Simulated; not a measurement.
# K2Er2Pt2Te6, a composed functional: a self-consistent calculation at fixed positions

Program: an electronic-structure code (development build), plane waves with its own PAW datasets. The cell is a known structure type with other elements put in, at an estimated volume. It was generated, and needn't be a real material.

## Input

Lengths are in Å, energies in eV and positions fractional. Keys for the starting density, mixing and convergence are left out.

```yaml
crystal:
  lattice:
    - [4.288694, 0.0, 0.0]
    - [2.144347, -8.215636, 0.0]
    - [0.0, 0.0, -11.344325]
  atoms:
    - { symbol: K, position: [0.74476, 0.51048, 0.75] }
    - { symbol: K, position: [0.25524, 0.48952, 0.25] }
    - { symbol: Er, position: [0.0, 0.0, 0.0] }
    - { symbol: Er, position: [0.0, 0.0, 0.5] }
    - { symbol: Pt, position: [0.46023, 0.07954, 0.75] }
    - { symbol: Pt, position: [0.53977, 0.92046, 0.25] }
    - { symbol: Te, position: [0.37794, 0.24412, 0.94475] }
    - { symbol: Te, position: [0.62206, 0.75588, 0.44475] }
    - { symbol: Te, position: [0.62206, 0.75588, 0.05525] }
    - { symbol: Te, position: [0.37794, 0.24412, 0.55525] }
    - { symbol: Te, position: [0.05881, 0.88238, 0.75] }
    - { symbol: Te, position: [0.94119, 0.11762, 0.25] }
kpoints:
  mp_grid: { grid: [4, 3, 2], shift: [0.5, 0.5, 0.0] }
magnetization:
  spin_polarized: false
scf:
  occupations: { method: fermi_dirac }
  lower_state_search: standard
hamiltonian:
  pseudopotentials: { kind: paw }
  xc: { exchange: r2scan, correlation: pbe }
basis:
  ecutwfc: 500
```

## Result

- Free energy: -94322.4381 eV per cell, -7860.2032 eV per atom (its zero depends on the PAW datasets)
- Energy extrapolated to zero smearing: -94322.0033 eV per cell
- Valence electrons: 194
- k-points at the start of the run: 12
- Spin: not polarised

Electrons near each atom are the smooth valence density's integral over a sphere (radii in Å: K 1.40, Er 1.40, Pt 1.40, Te 1.40). The spheres may overlap, only waves up to 11 Å⁻¹ are summed, and the values aren't ionic charges.

| Atom | Electrons |
|---|---|
| K 1 | 7.79 |
| K 2 | 7.79 |
| Er 3 | 19.96 |
| Er 4 | 19.96 |
| Pt 5 | 17.01 |
| Pt 6 | 17.01 |
| Te 7 | 14.21 |
| Te 8 | 14.21 |
| Te 9 | 14.21 |
| Te 10 | 14.21 |
| Te 11 | 14.19 |
| Te 12 | 14.19 |

Long-wave Fourier components of the smooth valence density, as its integral over the cell times exp(-iG·r), in electrons:

| h k l | d, Å | Re | Im |
|---|---|---|---|
| 0 1 0 | 8.216 | 78.2 | 0.00 |
| 0 1 1 | 6.654 | 14.8 | 0.00 |
| 0 1 -1 | 6.654 | -14.8 | 0.00 |
| 0 0 2 | 5.672 | 7.44 | 0.00 |
| 0 1 2 | 4.668 | 6.72 | 0.00 |
| 0 1 -2 | 4.668 | 6.72 | 0.00 |
| 1 0 0 | 4.150 | -4.62 | 0.00 |
| 1 1 0 | 4.150 | -4.62 | 0.00 |
| 0 2 0 | 4.108 | 16.3 | 0.00 |
| 1 0 1 | 3.897 | 13.4 | 0.00 |
| 1 0 -1 | 3.897 | -13.4 | 0.00 |
| 1 1 1 | 3.897 | -13.4 | 0.00 |
| 1 1 -1 | 3.897 | 13.4 | 0.00 |
| 0 2 1 | 3.862 | 2.09 | 0.00 |

This state isn't known to be the ground state.
